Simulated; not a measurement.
# Lu2In2Au2, a composed functional: a self-consistent calculation at fixed positions

Program: an electronic-structure code (development build), plane waves with its own PAW datasets. The cell is a known structure type with other elements put in, then strained and with its atoms displaced. It was generated, and needn't be a real material.

## Input

Lengths are in Å, energies in eV and positions fractional. Keys for the starting density, mixing and convergence are left out.

```yaml
crystal:
  lattice:
    - [2.409482, 4.053578, -0.007202]
    - [-2.101605, 3.875825, 0.017392]
    - [-0.041216, 0.00986, 7.491841]
  atoms:
    - { symbol: Lu, position: [0.037482, 0.959761, 0.006545] }
    - { symbol: Lu, position: [0.021597, 0.959877, 0.539738] }
    - { symbol: In, position: [0.392283, 0.321527, 0.332944] }
    - { symbol: In, position: [0.364997, 0.337222, 0.670277] }
    - { symbol: Au, position: [0.708397, 0.616943, 0.199292] }
    - { symbol: Au, position: [0.570465, 0.803128, 0.768014] }
kpoints:
  mp_grid: { grid: [5, 5, 3], shift: [0.5, 0.5, 0.0] }
magnetization:
  spin_polarized: false
scf:
  occupations: { method: fermi_dirac }
  lower_state_search: "off"
hamiltonian:
  pseudopotentials: { kind: paw }
  xc:
    exchange: { pbe: { weight: 1.0, kappa: 0.941, mu: 0.2584 } }
    correlation: { pbe: { weight: 1.0, beta: 0.0804 } }
basis:
  ecutwfc: 420
```

## Result

- Free energy: -67232.9453 eV per cell, -11205.4909 eV per atom (its zero depends on the PAW datasets)
- Energy extrapolated to zero smearing: -67232.8841 eV per cell
- Valence electrons: 114
- k-points at the start of the run: 38
- Spin: not polarised

Electrons near each atom are the smooth valence density's integral over a sphere (radii in Å: Lu 1.40, In 1.40, Au 1.40). The spheres may overlap, only waves up to 11 Å⁻¹ are summed, and the values aren't ionic charges.

| Atom | Electrons |
|---|---|
| Lu 1 | 22.74 |
| Lu 2 | 23.07 |
| In 3 | 11.76 |
| In 4 | 12.39 |
| Au 5 | 17.91 |
| Au 6 | 18.27 |

Long-wave Fourier components of the smooth valence density, as its integral over the cell times exp(-iG·r), in electrons:

| h k l | d, Å | Re | Im |
|---|---|---|---|
| 0 0 1 | 7.492 | -3.37 | 5.64 |
| 1 0 0 | 4.050 | 8.57 | -0.15 |
| 1 1 0 | 3.956 | 17.8 | -2.29 |
| 0 1 0 | 3.787 | 22.9 | 16.3 |
| 0 0 2 | 3.746 | 2.05 | -15.8 |
| 1 0 -1 | 3.575 | -4.28 | 12.7 |
| 1 0 1 | 3.550 | 11.9 | 4.60 |
| 1 1 1 | 3.503 | -2.46 | -14.9 |
| 1 1 -1 | 3.493 | 2.16 | -14.4 |
| 0 1 1 | 3.394 | -3.25 | 27.7 |
| 0 1 -1 | 3.365 | 7.05 | -4.95 |
| 1 0 -2 | 2.761 | 43.7 | -3.13 |
| 1 0 2 | 2.739 | 49.7 | -23.8 |
| 1 1 2 | 2.724 | 39.9 | 2.54 |

This state isn't known to be the ground state.
